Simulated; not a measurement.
# Au2Br6Cs2, PBE: a self-consistent calculation at fixed positions

Program: an electronic-structure code (development build), plane waves with its own PAW datasets. The cell matches entry 2206091 of the Crystallography Open Database, at 0.973 times its volume per atom.

## Input

Lengths are in Å, energies in eV and positions fractional. Keys for the starting density, mixing and convergence are left out.

```yaml
crystal:
  lattice:
    - [0.0, 7.688205, 0.0]
    - [7.688205, 0.0, 0.0]
    - [3.844102, 3.844102, -5.602217]
  atoms:
    - { symbol: Au, position: [0.0, 0.0, 0.0] }
    - { symbol: Au, position: [0.5, 0.5, 0.0] }
    - { symbol: Br, position: [0.222, 0.222, 0.0] }
    - { symbol: Br, position: [0.222, 0.778, 0.0] }
    - { symbol: Br, position: [0.778, 0.778, 0.0] }
    - { symbol: Br, position: [0.778, 0.222, 0.0] }
    - { symbol: Br, position: [0.7122, 0.7122, 0.5756] }
    - { symbol: Br, position: [0.2878, 0.2878, 0.4244] }
    - { symbol: Cs, position: [0.75, 0.25, 0.5] }
    - { symbol: Cs, position: [0.25, 0.75, 0.5] }
kpoints:
  mp_grid: { grid: [3, 3, 3], shift: [0.0, 0.0, 0.5] }
magnetization:
  spin_polarized: false
scf:
  occupations: { method: cold, width: 0.1812 }
  lower_state_search: "off"
hamiltonian:
  pseudopotentials: { kind: paw }
  xc: pbe
basis:
  ecutwfc: 420
```

## Result

- Free energy: -54347.9999 eV per cell, -5434.8000 eV per atom (its zero depends on the PAW datasets)
- Energy extrapolated to zero smearing: -54347.9999 eV per cell
- Valence electrons: 98
- k-points at the start of the run: 6
- Spin: not polarised

Electrons near each atom are the smooth valence density's integral over a sphere (radii in Å: Au 1.40, Br 1.40, Cs 1.40). The spheres may overlap, only waves up to 11 Å⁻¹ are summed, and the values aren't ionic charges.

| Atom | Electrons |
|---|---|
| Au 1 | 18.04 |
| Au 2 | 17.90 |
| Br 3 | 6.14 |
| Br 4 | 6.14 |
| Br 5 | 6.14 |
| Br 6 | 6.14 |
| Br 7 | 6.18 |
| Br 8 | 6.18 |
| Cs 9 | 6.68 |
| Cs 10 | 6.68 |

Long-wave Fourier components of the smooth valence density, as its integral over the cell times exp(-iG·r), in electrons:

| h k l | d, Å | Re | Im |
|---|---|---|---|
| 0 1 1 | 6.339 | 1.24 | 0.00 |
| 1 0 1 | 6.339 | 1.24 | 0.00 |
| 0 1 0 | 6.339 | 1.24 | 0.00 |
| 1 0 0 | 6.339 | 1.24 | 0.00 |
| 0 0 1 | 5.602 | 32.1 | 0.00 |
| 1 1 1 | 5.436 | 31.4 | 0.00 |
| 1 -1 0 | 5.436 | 31.4 | 0.00 |
| 1 1 2 | 3.901 | 30.0 | 0.00 |
| 1 1 0 | 3.901 | 30.0 | 0.00 |
| 1 -1 1 | 3.901 | 30.0 | 0.00 |
| 1 -1 -1 | 3.901 | 30.0 | 0.00 |
| 0 2 1 | 3.844 | 29.4 | 0.00 |
| 2 0 1 | 3.844 | 29.4 | 0.00 |
| 0 1 2 | 3.359 | 6.85 | 0.00 |

This state isn't known to be the ground state.
